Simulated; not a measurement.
# Fe2Br2F2, a composed functional: a self-consistent calculation at fixed positions

Program: an electronic-structure code (development build), plane waves with its own PAW datasets. The cell is a known structure type with other elements put in, at an estimated volume. It was generated, and needn't be a real material.

## Input

Lengths are in Å, energies in eV and positions fractional. Keys for the starting density, mixing and convergence are left out.

```yaml
crystal:
  lattice:
    - [3.9672234, 0.0, 0.0]
    - [0.0, 3.9672234, 0.0]
    - [0.0, 0.0, 6.54838288]
  atoms:
    - { symbol: Fe, position: [0.25, 0.25, 0.1911] }
    - { symbol: Fe, position: [0.75, 0.75, 0.8089] }
    - { symbol: Br, position: [0.25, 0.25, 0.6497] }
    - { symbol: Br, position: [0.75, 0.75, 0.3503] }
    - { symbol: F, position: [0.75, 0.25, 0.0] }
    - { symbol: F, position: [0.25, 0.75, 0.0] }
kpoints:
  mp_grid: { grid: [5, 5, 3], shift: [0.0, 0.0, 0.0] }
magnetization:
  spin_polarized: false
scf:
  occupations: { method: tetrahedron }
  lower_state_search: "off"
hamiltonian:
  pseudopotentials: { kind: paw }
  xc: { exchange: rpw86, correlation: lyp }
basis:
  ecutwfc: 420
```

## Result

- Free energy: -16275.8779 eV per cell, -2712.6463 eV per atom (its zero depends on the PAW datasets)
- Valence electrons: 60
- k-points at the start of the run: 12
- Spin: not polarised

Electrons near each atom are the smooth valence density's integral over a sphere (radii in Å: Fe 1.40, Br 1.40, F 0.96). The spheres may overlap, only waves up to 11 Å⁻¹ are summed, and the values aren't ionic charges.

| Atom | Electrons |
|---|---|
| Fe 1 | 14.82 |
| Fe 2 | 14.82 |
| Br 3 | 5.97 |
| Br 4 | 5.97 |
| F 5 | 6.63 |
| F 6 | 6.63 |

Long-wave Fourier components of the smooth valence density, as its integral over the cell times exp(-iG·r), in electrons:

| h k l | d, Å | Re | Im |
|---|---|---|---|
| 0 0 1 | 6.548 | 17.1 | 0.00 |
| 0 1 1 | 3.393 | -16.9 | 0.00 |
| 0 1 -1 | 3.393 | 16.9 | 0.00 |
| 1 0 1 | 3.393 | -16.9 | 0.00 |
| 1 0 -1 | 3.393 | 16.9 | 0.00 |
| 0 0 2 | 3.274 | -8.17 | 0.00 |
| 1 1 0 | 2.805 | -16.3 | 0.00 |
| 1 -1 0 | 2.805 | 16.3 | 0.00 |
| 1 1 1 | 2.579 | 4.91 | 0.00 |
| 1 1 -1 | 2.579 | 4.91 | 0.00 |
| 1 -1 1 | 2.579 | -4.91 | 0.00 |
| 1 -1 -1 | 2.579 | -4.91 | 0.00 |
| 0 1 2 | 2.525 | -17.4 | 0.00 |
| 0 1 -2 | 2.525 | 17.4 | 0.00 |

This state isn't known to be the ground state.
